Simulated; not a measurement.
# Cu2P2, PBE +U: a self-consistent calculation at fixed positions

Program: an electronic-structure code (development build), plane waves with its own PAW datasets. The cell is a known structure type with other elements put in, at an estimated volume. It was generated, and needn't be a real material.

## Input

Lengths are in Å, energies in eV and positions fractional. Keys for the starting density, mixing and convergence are left out.

```yaml
crystal:
  lattice:
    - [2.64928159, 2.64928159, 0.0]
    - [-2.64928159, 2.64928159, 0.0]
    - [0.0, 0.0, 5.29856319]
  atoms:
    - { symbol: Cu, position: [0.0, 0.0, 0.0], spin: 2.0 }
    - { symbol: Cu, position: [0.5, 0.5, 0.5], spin: 2.0 }
    - { symbol: P, position: [0.5, 0.0, 0.25] }
    - { symbol: P, position: [0.0, 0.5, 0.75] }
kpoints:
  mp_grid: { grid: [5, 5, 4], shift: [0.5, 0.5, 0.5] }
magnetization:
  spin_polarized: true
scf:
  occupations: { method: fermi_dirac, width: 0.0604 }
hamiltonian:
  pseudopotentials: { kind: paw }
  xc: pbe
  hubbard:
    projectors: all-electron-ortho-atomic
    sites: [{ species: Cu, l: d, u_eff: 5.67 }]
basis:
  ecutwfc: 420
```

## Result

- Free energy: -14758.8039 eV per cell, -3689.7010 eV per atom (its zero depends on the PAW datasets)
- Energy extrapolated to zero smearing: -14758.7978 eV per cell
- Valence electrons: 48
- k-points at the start of the run: 12
- Spin: collinear, with every site's spin moment under 0.01 μB

Electrons near each atom are the smooth valence density's integral over a sphere (radii in Å: Cu 1.40, P 1.39). The spheres may overlap, only waves up to 11 Å⁻¹ are summed, and the values aren't ionic charges.

| Atom | Electrons |
|---|---|
| Cu 1 | 18.93 |
| Cu 2 | 18.93 |
| P 3 | 4.38 |
| P 4 | 4.38 |

Long-wave Fourier components of the smooth valence density, as its integral over the cell times exp(-iG·r), in electrons:

| h k l | d, Å | Re | Im |
|---|---|---|---|
| 0 1 1 | 3.059 | 29.3 | -3.51 |
| 0 1 -1 | 3.059 | 29.3 | 3.51 |
| 1 0 1 | 3.059 | 29.3 | 3.51 |
| 1 0 -1 | 3.059 | 29.3 | -3.51 |
| 0 0 2 | 2.649 | 24.9 | 0.00 |
| 1 1 0 | 2.649 | 24.9 | 0.00 |
| 1 -1 0 | 2.649 | 24.9 | 0.00 |
| 1 1 2 | 1.873 | 21.9 | 0.00 |
| 1 1 -2 | 1.873 | 21.9 | 0.00 |
| 1 -1 2 | 1.873 | 21.9 | 0.00 |
| 1 -1 -2 | 1.873 | 21.9 | 0.00 |
| 0 2 0 | 1.873 | 21.9 | 0.00 |
| 2 0 0 | 1.873 | 21.9 | 0.00 |
| 0 1 3 | 1.598 | 18.4 | -0.25 |

This state isn't known to be the ground state.
